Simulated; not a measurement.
# Rh4Se8, r2SCAN with spin-orbit coupling: a self-consistent calculation at fixed positions

Program: an electronic-structure code (development build), plane waves with its own PAW datasets. The cell is a known structure type with other elements put in, at an estimated volume. It was generated, and needn't be a real material.

## Input

Lengths are in Å, energies in eV and positions fractional. Keys for the starting density, mixing and convergence are left out.

```yaml
crystal:
  lattice:
    - [5.853866, 0.0, 0.0]
    - [0.0, 5.853866, 0.0]
    - [0.0, 0.0, 5.853866]
  atoms:
    - { symbol: Rh, position: [0.0, 0.0, 0.0] }
    - { symbol: Rh, position: [0.5, 0.0, 0.5] }
    - { symbol: Rh, position: [0.5, 0.5, 0.0] }
    - { symbol: Rh, position: [0.0, 0.5, 0.5] }
    - { symbol: Se, position: [0.384, 0.384, 0.384] }
    - { symbol: Se, position: [0.116, 0.616, 0.884] }
    - { symbol: Se, position: [0.884, 0.116, 0.616] }
    - { symbol: Se, position: [0.616, 0.884, 0.116] }
    - { symbol: Se, position: [0.616, 0.616, 0.616] }
    - { symbol: Se, position: [0.884, 0.384, 0.116] }
    - { symbol: Se, position: [0.116, 0.884, 0.384] }
    - { symbol: Se, position: [0.384, 0.116, 0.884] }
kpoints:
  mp_grid: { grid: [3, 3, 3], shift: [0.5, 0.5, 0.5] }
magnetization:
  noncollinear: true
  spin_orbit: true
scf:
  occupations: { method: fermi_dirac }
hamiltonian:
  pseudopotentials: { kind: paw_fr }
  xc: r2scan
basis:
  ecutwfc: 500
```

## Result

- Free energy: -69436.7115 eV per cell, -5786.3926 eV per atom (its zero depends on the PAW datasets)
- Energy extrapolated to zero smearing: -69436.5706 eV per cell
- Valence electrons: 196
- k-points at the start of the run: 4
- Spin: spinor wavefunctions, with every site's spin moment under 0.01 μB

Electrons near each atom are the smooth valence density's integral over a sphere (radii in Å: Rh 1.40, Se 1.40). The spheres may overlap, only waves up to 11 Å⁻¹ are summed, and the values aren't ionic charges.

| Atom | Electrons |
|---|---|
| Rh 1 | 16.63 |
| Rh 2 | 16.63 |
| Rh 3 | 16.63 |
| Rh 4 | 16.63 |
| Se 5 | 15.34 |
| Se 6 | 15.34 |
| Se 7 | 15.34 |
| Se 8 | 15.34 |
| Se 9 | 15.34 |
| Se 10 | 15.34 |
| Se 11 | 15.34 |
| Se 12 | 15.34 |

Long-wave Fourier components of the smooth valence density, as its integral over the cell times exp(-iG·r), in electrons:

| h k l | d, Å | Re | Im |
|---|---|---|---|
| 1 1 1 | 3.380 | 8.46 | 0.00 |
| 1 1 -1 | 3.380 | 8.46 | 0.00 |
| 1 -1 1 | 3.380 | 8.46 | 0.00 |
| 1 -1 -1 | 3.380 | 8.46 | 0.00 |
| 0 0 2 | 2.927 | 51.7 | 0.00 |
| 0 2 0 | 2.927 | 51.7 | 0.00 |
| 2 0 0 | 2.927 | 51.7 | 0.00 |
| 0 2 1 | 2.618 | 52.2 | 0.00 |
| 0 2 -1 | 2.618 | -52.2 | 0.00 |
| 1 0 2 | 2.618 | 52.2 | 0.00 |
| 1 0 -2 | 2.618 | -52.2 | 0.00 |
| 2 1 0 | 2.618 | 52.2 | 0.00 |
| 2 -1 0 | 2.618 | -52.2 | 0.00 |
| 1 1 2 | 2.390 | -36.3 | 0.00 |

This state isn't known to be the ground state.
